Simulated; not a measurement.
# PtRb2Cl6, r2SCAN: a self-consistent calculation at fixed positions

Program: an electronic-structure code (development build), plane waves with its own PAW datasets. The cell is a known structure type with other elements put in, then strained and with its atoms displaced. It was generated, and needn't be a real material.

## Input

Lengths are in Å, energies in eV and positions fractional. Keys for the starting density, mixing and convergence are left out.

```yaml
crystal:
  lattice:
    - [-0.053824, 5.057128, 4.991882]
    - [4.968613, 0.011802, 4.926256]
    - [5.011543, 5.034432, -0.031128]
  atoms:
    - { symbol: Pt, position: [0.981735, 0.023454, 0.980415] }
    - { symbol: Rb, position: [0.252191, 0.233428, 0.233325] }
    - { symbol: Rb, position: [0.753522, 0.791485, 0.718566] }
    - { symbol: Cl, position: [0.770559, 0.23733, 0.238398] }
    - { symbol: Cl, position: [0.267226, 0.763204, 0.193895] }
    - { symbol: Cl, position: [0.238954, 0.774291, 0.738471] }
    - { symbol: Cl, position: [0.729025, 0.242046, 0.742587] }
    - { symbol: Cl, position: [0.249772, 0.223508, 0.780484] }
    - { symbol: Cl, position: [0.715285, 0.80429, 0.226571] }
kpoints:
  mp_grid: { grid: [3, 3, 3], shift: [0.0, 0.0, 0.0] }
magnetization:
  spin_polarized: false
scf:
  occupations: { method: tetrahedron }
  lower_state_search: "off"
hamiltonian:
  pseudopotentials: { kind: paw }
  xc: r2scan
basis:
  ecutwfc: 500
```

## Result

- Free energy: -25606.3657 eV per cell, -2845.1517 eV per atom (its zero depends on the PAW datasets)
- Valence electrons: 78
- k-points at the start of the run: 14
- Spin: not polarised

Electrons near each atom are the smooth valence density's integral over a sphere (radii in Å: Pt 1.40, Rb 1.40, Cl 1.28). The spheres may overlap, only waves up to 11 Å⁻¹ are summed, and the values aren't ionic charges.

| Atom | Electrons |
|---|---|
| Pt 1 | 16.80 |
| Rb 2 | 7.46 |
| Rb 3 | 7.45 |
| Cl 4 | 6.20 |
| Cl 5 | 6.14 |
| Cl 6 | 6.17 |
| Cl 7 | 6.16 |
| Cl 8 | 6.22 |
| Cl 9 | 6.19 |

Long-wave Fourier components of the smooth valence density, as its integral over the cell times exp(-iG·r), in electrons:

| h k l | d, Å | Re | Im |
|---|---|---|---|
| 1 0 0 | 5.840 | 13.8 | 1.54 |
| 0 0 1 | 5.805 | 18.3 | 2.09 |
| 1 1 1 | 5.757 | 12.9 | 1.22 |
| 0 1 0 | 5.739 | 22.7 | -2.72 |
| 1 0 1 | 5.040 | 12.0 | 0.81 |
| 0 1 1 | 5.016 | 12.4 | -0.90 |
| 1 1 0 | 4.974 | 12.6 | -0.27 |
| 1 0 -1 | 3.567 | 13.1 | -3.58 |
| 1 -1 0 | 3.559 | 12.5 | 5.05 |
| 2 1 1 | 3.552 | 13.5 | -0.02 |
| 1 1 2 | 3.552 | 13.6 | 0.51 |
| 0 1 -1 | 3.528 | 13.6 | -4.09 |
| 1 2 1 | 3.498 | 13.0 | 1.53 |
| 2 0 1 | 3.047 | 9.97 | 3.41 |

This state isn't known to be the ground state.
